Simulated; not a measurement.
# Tl2HgGeSe4, r2SCAN: a self-consistent calculation at fixed positions

Program: an electronic-structure code (development build), plane waves with its own PAW datasets. The cell is a known structure type with other elements put in, at an estimated volume. It was generated, and needn't be a real material.

## Input

Lengths are in Å, energies in eV and positions fractional. Keys for the starting density, mixing and convergence are left out.

```yaml
crystal:
  lattice:
    - [-4.01408, 4.01408, 3.395092]
    - [4.01408, -4.01408, 3.395092]
    - [4.01408, 4.01408, -3.395092]
  atoms:
    - { symbol: Tl, position: [0.5, 0.0, 0.5] }
    - { symbol: Tl, position: [0.0, 0.5, 0.5] }
    - { symbol: Hg, position: [0.5, 0.5, 0.0] }
    - { symbol: Ge, position: [0.0, 0.0, 0.0] }
    - { symbol: Se, position: [0.40113, 0.40113, 0.35148] }
    - { symbol: Se, position: [0.59887, 0.95035, 0.0] }
    - { symbol: Se, position: [0.04965, 0.04965, 0.64852] }
    - { symbol: Se, position: [0.95035, 0.59887, 0.0] }
kpoints:
  mp_grid: { grid: [4, 4, 3], shift: [0.0, 0.0, 0.0] }
magnetization:
  spin_polarized: false
scf:
  occupations: { method: fermi_dirac }
  lower_state_search: "off"
hamiltonian:
  pseudopotentials: { kind: paw }
  xc: r2scan
basis:
  ecutwfc: 500
```

## Result

- Free energy: -62963.3396 eV per cell, -7870.4174 eV per atom (its zero depends on the PAW datasets)
- Energy extrapolated to zero smearing: -62963.3377 eV per cell
- Valence electrons: 124
- k-points at the start of the run: 17
- Spin: not polarised

Electrons near each atom are the smooth valence density's integral over a sphere (radii in Å: Tl 1.40, Hg 1.40, Ge 1.40, Se 1.40). The spheres may overlap, only waves up to 11 Å⁻¹ are summed, and the values aren't ionic charges.

| Atom | Electrons |
|---|---|
| Tl 1 | 11.14 |
| Tl 2 | 11.14 |
| Hg 3 | 18.51 |
| Ge 4 | 12.75 |
| Se 5 | 14.94 |
| Se 6 | 14.94 |
| Se 7 | 14.94 |
| Se 8 | 14.94 |

Long-wave Fourier components of the smooth valence density, as its integral over the cell times exp(-iG·r), in electrons:

| h k l | d, Å | Re | Im |
|---|---|---|---|
| 1 -1 0 | 5.677 | 19.8 | 0.00 |
| 0 0 1 | 5.677 | 19.8 | 0.00 |
| 0 1 0 | 5.184 | -1.03 | 0.00 |
| 0 1 -1 | 5.184 | -1.03 | 0.00 |
| 1 0 0 | 5.184 | -1.03 | 0.00 |
| 1 0 -1 | 5.184 | -1.03 | 0.00 |
| 1 -1 1 | 4.014 | 13.6 | 0.00 |
| 1 -1 -1 | 4.014 | 13.6 | 0.00 |
| 1 1 -1 | 3.395 | -5.36 | 0.00 |
| 1 -2 0 | 3.174 | -5.09 | 32.0 |
| 1 -2 1 | 3.174 | -5.09 | 32.0 |
| 2 -1 0 | 3.174 | -5.09 | -32.0 |
| 0 1 1 | 3.174 | -5.09 | 32.0 |
| 0 1 -2 | 3.174 | -5.09 | 32.0 |

This state isn't known to be the ground state.
